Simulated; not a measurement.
# B2Ru3Lu, a composed functional: a self-consistent calculation at fixed positions

Program: an electronic-structure code (development build), plane waves with its own PAW datasets. The cell is a known structure type with other elements put in, then strained and with its atoms displaced. It was generated, and needn't be a real material.

## Input

Lengths are in Å, energies in eV and positions fractional. Keys for the starting density, mixing and convergence are left out.

```yaml
crystal:
  lattice:
    - [5.524681, -0.043383, -0.085532]
    - [-2.799912, 4.758478, 0.03821]
    - [-0.046304, -0.002848, 2.831752]
  atoms:
    - { symbol: B, position: [0.377697, 0.686133, 0.991323] }
    - { symbol: B, position: [0.648479, 0.304566, 0.013286] }
    - { symbol: Ru, position: [0.481133, 0.013802, 0.539326] }
    - { symbol: Ru, position: [0.468261, 0.483459, 0.495898] }
    - { symbol: Ru, position: [0.000451, 0.506075, 0.493843] }
    - { symbol: Lu, position: [0.026871, 0.008461, 0.999988] }
kpoints:
  mp_grid: { grid: [2, 2, 4], shift: [0, 0, 0] }
magnetization:
  spin_polarized: false
scf:
  occupations: { method: fermi_dirac }
hamiltonian:
  pseudopotentials: { kind: paw }
  xc:
    exchange: pbe
    correlation: pbe
    exx: { coeff: 0.222, omega: 0.248 }
basis:
  ecutwfc: 420
```

## Result

The hybrid ran on the mesh above. Its free energy and density were then corrected to a 4×4×6 mesh, by adding the change that a PBE run showed between the two meshes.

- Free energy: -32686.9941 eV per cell, -5447.8323 eV per atom (its zero depends on the PAW datasets)
- Valence electrons: 79
- k-points at the start of the run: 12
- Spin: not polarised

Electrons near each atom are the smooth valence density's integral over a sphere (radii in Å: B 1.15, Ru 1.40, Lu 1.40). The spheres may overlap, only waves up to 11 Å⁻¹ are summed, and the values aren't ionic charges.

| Atom | Electrons |
|---|---|
| B 1 | 3.42 |
| B 2 | 3.51 |
| Ru 3 | 16.01 |
| Ru 4 | 15.82 |
| Ru 5 | 15.54 |
| Lu 6 | 23.05 |

Long-wave Fourier components of the smooth valence density, as its integral over the cell times exp(-iG·r), in electrons:

| h k l | d, Å | Re | Im |
|---|---|---|---|
| 1 -1 0 | 4.804 | 6.12 | -4.11 |
| 1 0 0 | 4.738 | 5.21 | -7.47 |
| 0 1 0 | 4.736 | 6.45 | -3.16 |
| 0 0 1 | 2.831 | -7.99 | 1.63 |
| 2 -1 0 | 2.761 | 8.81 | -5.19 |
| 1 -2 0 | 2.760 | 9.91 | -3.29 |
| 1 1 0 | 2.723 | 8.62 | -0.99 |
| 1 -1 -1 | 2.468 | 21.3 | 1.22 |
| 1 0 -1 | 2.461 | 20.7 | 2.10 |
| 0 1 -1 | 2.432 | 22.1 | -2.06 |
| 0 1 1 | 2.427 | 22.1 | 2.74 |
| 1 -1 1 | 2.411 | 21.4 | -2.28 |
| 2 -2 0 | 2.402 | 35.2 | 1.89 |
| 1 0 1 | 2.400 | 20.8 | -1.91 |

This state isn't known to be the ground state.
